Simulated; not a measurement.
# Sb6Lu4, PBE with spin-orbit coupling: a self-consistent calculation at fixed positions

Program: an electronic-structure code (development build), plane waves with its own PAW datasets. The cell is a known structure type with other elements put in, at an estimated volume. It was generated, and needn't be a real material.

## Input

Lengths are in Å, energies in eV and positions fractional. Keys for the starting density, mixing and convergence are left out.

```yaml
crystal:
  lattice:
    - [3.334713, -2.277342, -5.890596]
    - [-3.334713, 6.315491, 0.0]
    - [4.312986, 2.277342, 5.890596]
  atoms:
    - { symbol: Sb, position: [0.5, 0.95, 0.75] }
    - { symbol: Sb, position: [0.8, 0.55, 0.75] }
    - { symbol: Sb, position: [0.2, 0.25, 0.75] }
    - { symbol: Sb, position: [0.5, 0.05, 0.25] }
    - { symbol: Sb, position: [0.2, 0.45, 0.25] }
    - { symbol: Sb, position: [0.8, 0.75, 0.25] }
    - { symbol: Lu, position: [0.7, 0.35, 0.05] }
    - { symbol: Lu, position: [0.3, 0.15, 0.45] }
    - { symbol: Lu, position: [0.3, 0.65, 0.95] }
    - { symbol: Lu, position: [0.7, 0.85, 0.55] }
kpoints:
  mp_grid: { grid: [4, 3, 3], shift: [0.0, 0.0, 0.0] }
magnetization:
  noncollinear: true
  spin_orbit: true
scf:
  occupations: { method: gaussian, width: 0.0777 }
hamiltonian:
  pseudopotentials: { kind: paw_fr }
  xc: pbe
basis:
  ecutwfc: 420
```

## Result

- Free energy: -97921.2145 eV per cell, -9792.1214 eV per atom (its zero depends on the PAW datasets)
- Energy extrapolated to zero smearing: -97921.1968 eV per cell
- Valence electrons: 190
- k-points at the start of the run: 19
- Spin: spinor wavefunctions, with every site's spin moment under 0.01 μB

Electrons near each atom are the smooth valence density's integral over a sphere (radii in Å: Sb 1.40, Lu 1.40). The spheres may overlap, only waves up to 11 Å⁻¹ are summed, and the values aren't ionic charges.

| Atom | Electrons |
|---|---|
| Sb 1 | 13.30 |
| Sb 2 | 13.30 |
| Sb 3 | 13.30 |
| Sb 4 | 13.30 |
| Sb 5 | 13.30 |
| Sb 6 | 13.30 |
| Lu 7 | 23.10 |
| Lu 8 | 23.10 |
| Lu 9 | 23.10 |
| Lu 10 | 23.10 |

Long-wave Fourier components of the smooth valence density, as its integral over the cell times exp(-iG·r), in electrons:

| h k l | d, Å | Re | Im |
|---|---|---|---|
| 0 1 -1 | 5.209 | -36.0 | 0.00 |
| 1 0 0 | 5.209 | -36.0 | 0.00 |
| 1 -1 -1 | 5.209 | -36.0 | 0.00 |
| 1 -1 1 | 3.807 | -54.5 | 0.00 |
| 0 1 1 | 3.807 | -54.5 | 0.00 |
| 1 0 -2 | 3.807 | -54.5 | 0.00 |
| 2 -1 -1 | 3.571 | 46.2 | 0.00 |
| 1 -2 0 | 3.571 | 46.2 | 0.00 |
| 1 1 -1 | 3.571 | 46.3 | 0.00 |
| 0 0 2 | 3.220 | 1.43 | 0.00 |
| 1 1 0 | 3.123 | -45.8 | 0.00 |
| 1 1 -2 | 3.123 | 45.8 | 0.00 |
| 1 -2 -1 | 3.123 | 45.7 | 0.00 |
| 2 -1 0 | 3.123 | 45.8 | 0.00 |

This state isn't known to be the ground state.
